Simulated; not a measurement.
# Cd4Se6K4, r2SCAN: a self-consistent calculation at fixed positions

Program: an electronic-structure code (development build), plane waves with its own PAW datasets. The cell is a known structure type with other elements put in, then strained and with its atoms displaced. It was generated, and needn't be a real material.

## Input

Lengths are in Å, energies in eV and positions fractional. Keys for the starting density, mixing and convergence are left out.

```yaml
crystal:
  lattice:
    - [7.161826, 0.154632, -0.130923]
    - [0.162006, 7.524053, -0.008382]
    - [-3.342991, -0.076951, 6.826665]
  atoms:
    - { symbol: Cd, position: [0.333768, 0.116555, 0.082673] }
    - { symbol: Cd, position: [0.671479, 0.620471, 0.433525] }
    - { symbol: Cd, position: [0.668732, 0.870956, 0.92697] }
    - { symbol: Cd, position: [0.332299, 0.387233, 0.592197] }
    - { symbol: Se, position: [0.391259, 0.394376, 0.278161] }
    - { symbol: Se, position: [0.588286, 0.894177, 0.229174] }
    - { symbol: Se, position: [0.595785, 0.641797, 0.7196] }
    - { symbol: Se, position: [0.395939, 0.100198, 0.772727] }
    - { symbol: K, position: [0.175947, 0.859538, 0.427836] }
    - { symbol: K, position: [0.819153, 0.337326, 0.088339] }
    - { symbol: K, position: [0.815987, 0.115426, 0.592675] }
    - { symbol: K, position: [0.155015, 0.657651, 0.905822] }
    - { symbol: Se, position: [0.016333, 0.984475, 0.01501] }
    - { symbol: Se, position: [0.0088, 0.495938, 0.495959] }
kpoints:
  mp_grid: { grid: [3, 3, 3], shift: [0.5, 0.5, 0.0] }
magnetization:
  spin_polarized: false
scf:
  occupations: { method: gaussian, width: 0.1213 }
  lower_state_search: "off"
hamiltonian:
  pseudopotentials: { kind: paw }
  xc: r2scan
basis:
  ecutwfc: 500
```

## Result

- Free energy: -72120.9336 eV per cell, -5151.4953 eV per atom (its zero depends on the PAW datasets)
- Energy extrapolated to zero smearing: -72120.9336 eV per cell
- Valence electrons: 212
- k-points at the start of the run: 14
- Spin: not polarised

Electrons near each atom are the smooth valence density's integral over a sphere (radii in Å: Cd 1.40, Se 1.40, K 1.40). The spheres may overlap, only waves up to 11 Å⁻¹ are summed, and the values aren't ionic charges.

| Atom | Electrons |
|---|---|
| Cd 1 | 19.15 |
| Cd 2 | 19.04 |
| Cd 3 | 19.21 |
| Cd 4 | 19.11 |
| Se 5 | 15.25 |
| Se 6 | 15.39 |
| Se 7 | 15.47 |
| Se 8 | 15.32 |
| K 9 | 7.90 |
| K 10 | 7.86 |
| K 11 | 7.87 |
| K 12 | 7.89 |
| Se 13 | 15.41 |
| Se 14 | 15.51 |

Long-wave Fourier components of the smooth valence density, as its integral over the cell times exp(-iG·r), in electrons:

| h k l | d, Å | Re | Im |
|---|---|---|---|
| 0 1 0 | 7.519 | 4.12 | 6.38 |
| 0 0 1 | 6.764 | -1.59 | 0.82 |
| 1 0 0 | 6.371 | -39.5 | -3.38 |
| 1 0 -1 | 6.282 | 1.35 | 0.73 |
| 0 1 -1 | 5.031 | 67.4 | 0.59 |
| 0 1 1 | 5.026 | 59.2 | -1.22 |
| 1 1 0 | 4.954 | -44.0 | -0.52 |
| 1 1 -1 | 4.915 | -1.22 | 1.46 |
| 1 -1 0 | 4.772 | 39.5 | 1.62 |
| 1 -1 -1 | 4.733 | -1.24 | -6.96 |
| 1 0 1 | 3.845 | 0.63 | -2.09 |
| 1 0 -2 | 3.787 | 68.4 | 2.59 |
| 0 2 0 | 3.759 | 30.4 | 2.86 |
| 2 0 -1 | 3.579 | 0.50 | 1.86 |

This state isn't known to be the ground state.
